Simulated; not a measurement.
# Be8Fe4, r2SCAN: a self-consistent calculation at fixed positions

Program: an electronic-structure code (development build), plane waves with its own PAW datasets. The cell is strained, with displaced atoms. It was generated, and needn't be a real material.

## Input

Lengths are in Å, energies in eV and positions fractional. Keys for the starting density, mixing and convergence are left out.

```yaml
crystal:
  lattice:
    - [4.279712, -0.055256, -0.006626]
    - [-2.187709, 3.70517, -0.073422]
    - [-0.010781, -0.144165, 7.058313]
  atoms:
    - { symbol: Be, position: [0.801997, 0.619711, 0.246875] }
    - { symbol: Be, position: [0.152686, 0.786513, 0.736763] }
    - { symbol: Be, position: [0.344842, 0.204336, 0.233625] }
    - { symbol: Be, position: [0.21314, 0.323231, 0.743887] }
    - { symbol: Be, position: [0.829074, 0.182914, 0.250276] }
    - { symbol: Be, position: [0.674342, 0.855127, 0.775597] }
    - { symbol: Be, position: [0.997762, 0.022908, 0.037642] }
    - { symbol: Be, position: [0.009119, 0.004307, 0.501845] }
    - { symbol: Fe, position: [0.28627, 0.644127, 0.067742] }
    - { symbol: Fe, position: [0.633719, 0.288864, 0.527596] }
    - { symbol: Fe, position: [0.348548, 0.657072, 0.438924] }
    - { symbol: Fe, position: [0.638429, 0.331429, 0.927031] }
kpoints:
  mp_grid: { grid: [5, 5, 3], shift: [0.0, 0.0, 0.0] }
magnetization:
  spin_polarized: false
scf:
  occupations: { method: cold, width: 0.0339 }
  lower_state_search: "off"
hamiltonian:
  pseudopotentials: { kind: paw }
  xc: r2scan
basis:
  ecutwfc: 500
```

## Result

- Free energy: -18687.5276 eV per cell, -1557.2940 eV per atom (its zero depends on the PAW datasets)
- Energy extrapolated to zero smearing: -18687.5274 eV per cell
- Valence electrons: 80
- k-points at the start of the run: 38
- Spin: not polarised

Electrons near each atom are the smooth valence density's integral over a sphere (radii in Å: Be 1.31, Fe 1.40). The spheres may overlap, only waves up to 11 Å⁻¹ are summed, and the values aren't ionic charges.

| Atom | Electrons |
|---|---|
| Be 1 | 2.56 |
| Be 2 | 2.28 |
| Be 3 | 2.69 |
| Be 4 | 2.42 |
| Be 5 | 2.61 |
| Be 6 | 2.30 |
| Be 7 | 2.48 |
| Be 8 | 2.34 |
| Fe 9 | 15.87 |
| Fe 10 | 15.94 |
| Fe 11 | 15.90 |
| Fe 12 | 15.84 |

Long-wave Fourier components of the smooth valence density, as its integral over the cell times exp(-iG·r), in electrons:

| h k l | d, Å | Re | Im |
|---|---|---|---|
| 0 0 1 | 7.054 | -1.33 | -2.99 |
| 1 -1 0 | 3.740 | -21.4 | -0.66 |
| 0 1 0 | 3.674 | -21.9 | -3.38 |
| 1 0 0 | 3.656 | -24.5 | -3.51 |
| 0 0 2 | 3.527 | 32.9 | 4.34 |
| 1 -1 1 | 3.329 | 13.7 | -0.36 |
| 0 1 -1 | 3.315 | -15.7 | -1.33 |
| 1 -1 -1 | 3.280 | -13.4 | -3.58 |
| 1 0 -1 | 3.278 | 17.4 | -0.80 |
| 1 0 1 | 3.215 | -7.75 | -3.14 |
| 0 1 1 | 3.205 | 9.63 | 3.89 |
| 0 1 -2 | 2.599 | -17.0 | -0.75 |
| 1 -1 2 | 2.589 | -10.4 | -0.41 |
| 1 0 -2 | 2.569 | -10.2 | 4.97 |

This state isn't known to be the ground state.
